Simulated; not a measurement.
# Sn4Zn4Ba2, PBE: a self-consistent calculation at fixed positions

Program: an electronic-structure code (development build), plane waves with its own PAW datasets. The cell is strained, with displaced atoms. It was generated, and needn't be a real material.

## Input

Lengths are in Å, energies in eV and positions fractional. Keys for the starting density, mixing and convergence are left out.

```yaml
crystal:
  lattice:
    - [4.849562, -0.012392, -0.036]
    - [-0.012392, 4.825062, -0.024022]
    - [-0.086968, -0.058032, 11.378408]
  atoms:
    - { symbol: Sn, position: [0.944352, 0.532723, 0.871032] }
    - { symbol: Sn, position: [0.5705, 0.99438, 0.154061] }
    - { symbol: Zn, position: [0.978344, 0.464318, 0.596126] }
    - { symbol: Zn, position: [0.440104, 0.979296, 0.383611] }
    - { symbol: Ba, position: [0.058329, 0.514353, 0.265345] }
    - { symbol: Ba, position: [0.524511, 0.042298, 0.769244] }
    - { symbol: Sn, position: [0.943573, 0.016607, 0.511646] }
    - { symbol: Sn, position: [0.480284, 0.50641, 0.532128] }
    - { symbol: Zn, position: [0.967954, 0.988558, 0.010173] }
    - { symbol: Zn, position: [0.504457, 0.475211, 0.989945] }
kpoints:
  mp_grid: { grid: [4, 4, 2], shift: [0.5, 0.5, 0.5] }
magnetization:
  spin_polarized: false
scf:
  occupations: { method: fermi_dirac }
  lower_state_search: "off"
hamiltonian:
  pseudopotentials: { kind: paw }
  xc: pbe
basis:
  ecutwfc: 420
```

## Result

- Free energy: -49274.1127 eV per cell, -4927.4113 eV per atom (its zero depends on the PAW datasets)
- Energy extrapolated to zero smearing: -49274.0356 eV per cell
- Valence electrons: 124
- k-points at the start of the run: 16
- Spin: not polarised

Electrons near each atom are the smooth valence density's integral over a sphere (radii in Å: Sn 1.40, Zn 1.40, Ba 1.40). The spheres may overlap, only waves up to 11 Å⁻¹ are summed, and the values aren't ionic charges.

| Atom | Electrons |
|---|---|
| Sn 1 | 12.34 |
| Sn 2 | 12.31 |
| Zn 3 | 11.53 |
| Zn 4 | 11.23 |
| Ba 5 | 7.38 |
| Ba 6 | 7.39 |
| Sn 7 | 12.34 |
| Sn 8 | 12.36 |
| Zn 9 | 11.14 |
| Zn 10 | 11.10 |

Long-wave Fourier components of the smooth valence density, as its integral over the cell times exp(-iG·r), in electrons:

| h k l | d, Å | Re | Im |
|---|---|---|---|
| 0 0 1 | 11.377 | -4.40 | 1.12 |
| 0 0 2 | 5.689 | 29.9 | -1.88 |
| 1 0 0 | 4.849 | -0.14 | 9.69 |
| 0 1 0 | 4.825 | 0.23 | -0.94 |
| 1 0 -1 | 4.485 | 4.21 | -6.40 |
| 0 1 -1 | 4.458 | -2.37 | 22.1 |
| 1 0 1 | 4.437 | -5.81 | 20.3 |
| 0 1 1 | 4.426 | 3.74 | -17.7 |
| 0 0 3 | 3.792 | -8.35 | 13.3 |
| 1 0 -2 | 3.718 | -0.40 | 4.08 |
| 0 1 -2 | 3.698 | 0.03 | -1.07 |
| 1 0 2 | 3.663 | 10.6 | 3.21 |
| 0 1 2 | 3.661 | -8.55 | -1.77 |
| 1 -1 0 | 3.429 | -6.76 | 3.70 |

This state isn't known to be the ground state.
